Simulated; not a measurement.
# In2O8V2, r2SCAN: a self-consistent calculation at fixed positions

Program: an electronic-structure code (development build), plane waves with its own PAW datasets. The cell is a known structure type with other elements put in, at an estimated volume. It was generated, and needn't be a real material.

## Input

Lengths are in Å, energies in eV and positions fractional. Keys for the starting density, mixing and convergence are left out.

```yaml
crystal:
  lattice:
    - [2.95904119, 4.36203503, 0.0]
    - [2.95904119, -4.36203503, 0.0]
    - [0.0, 0.0, -6.35279805]
  atoms:
    - { symbol: In, position: [0.0, 0.0, 0.0] }
    - { symbol: In, position: [0.0, 0.0, 0.5] }
    - { symbol: O, position: [0.241, 0.759, 0.974] }
    - { symbol: O, position: [0.759, 0.241, 0.474] }
    - { symbol: O, position: [0.759, 0.241, 0.026] }
    - { symbol: O, position: [0.241, 0.759, 0.526] }
    - { symbol: O, position: [0.726, 0.776, 0.75] }
    - { symbol: O, position: [0.274, 0.224, 0.25] }
    - { symbol: O, position: [0.776, 0.726, 0.25] }
    - { symbol: O, position: [0.224, 0.274, 0.75] }
    - { symbol: V, position: [0.355, 0.645, 0.75] }
    - { symbol: V, position: [0.645, 0.355, 0.25] }
kpoints:
  mp_grid: { grid: [4, 4, 3], shift: [0.0, 0.0, 0.5] }
magnetization:
  spin_polarized: false
scf:
  occupations: { method: fermi_dirac }
  lower_state_search: "off"
hamiltonian:
  pseudopotentials: { kind: paw }
  xc: r2scan
basis:
  ecutwfc: 500
```

## Result

- Free energy: -21612.2246 eV per cell, -1801.0187 eV per atom (its zero depends on the PAW datasets)
- Energy extrapolated to zero smearing: -21612.2246 eV per cell
- Valence electrons: 100
- k-points at the start of the run: 14
- Spin: not polarised

Electrons near each atom are the smooth valence density's integral over a sphere (radii in Å: In 1.40, O 0.95, V 1.40). The spheres may overlap, only waves up to 11 Å⁻¹ are summed, and the values aren't ionic charges.

| Atom | Electrons |
|---|---|
| In 1 | 11.59 |
| In 2 | 11.59 |
| O 3 | 5.69 |
| O 4 | 5.69 |
| O 5 | 5.69 |
| O 6 | 5.69 |
| O 7 | 5.73 |
| O 8 | 5.73 |
| O 9 | 5.73 |
| O 10 | 5.73 |
| V 11 | 13.92 |
| V 12 | 13.92 |

Long-wave Fourier components of the smooth valence density, as its integral over the cell times exp(-iG·r), in electrons:

| h k l | d, Å | Re | Im |
|---|---|---|---|
| 0 1 0 | 4.897 | 8.67 | 0.00 |
| 1 0 0 | 4.897 | 8.67 | 0.00 |
| 1 -1 0 | 4.362 | 13.0 | 0.00 |
| 0 1 1 | 3.879 | -18.1 | 0.00 |
| 0 1 -1 | 3.879 | 18.1 | 0.00 |
| 1 0 1 | 3.879 | 18.1 | 0.00 |
| 1 0 -1 | 3.879 | -18.1 | 0.00 |
| 1 -1 1 | 3.596 | -23.2 | 0.00 |
| 1 -1 -1 | 3.596 | 23.2 | 0.00 |
| 0 0 2 | 3.176 | -2.36 | 0.00 |
| 1 1 0 | 2.959 | 30.6 | 0.00 |
| 0 1 2 | 2.665 | 23.5 | 0.00 |
| 0 1 -2 | 2.665 | 23.5 | 0.00 |
| 1 0 2 | 2.665 | 23.5 | 0.00 |

This state isn't known to be the ground state.
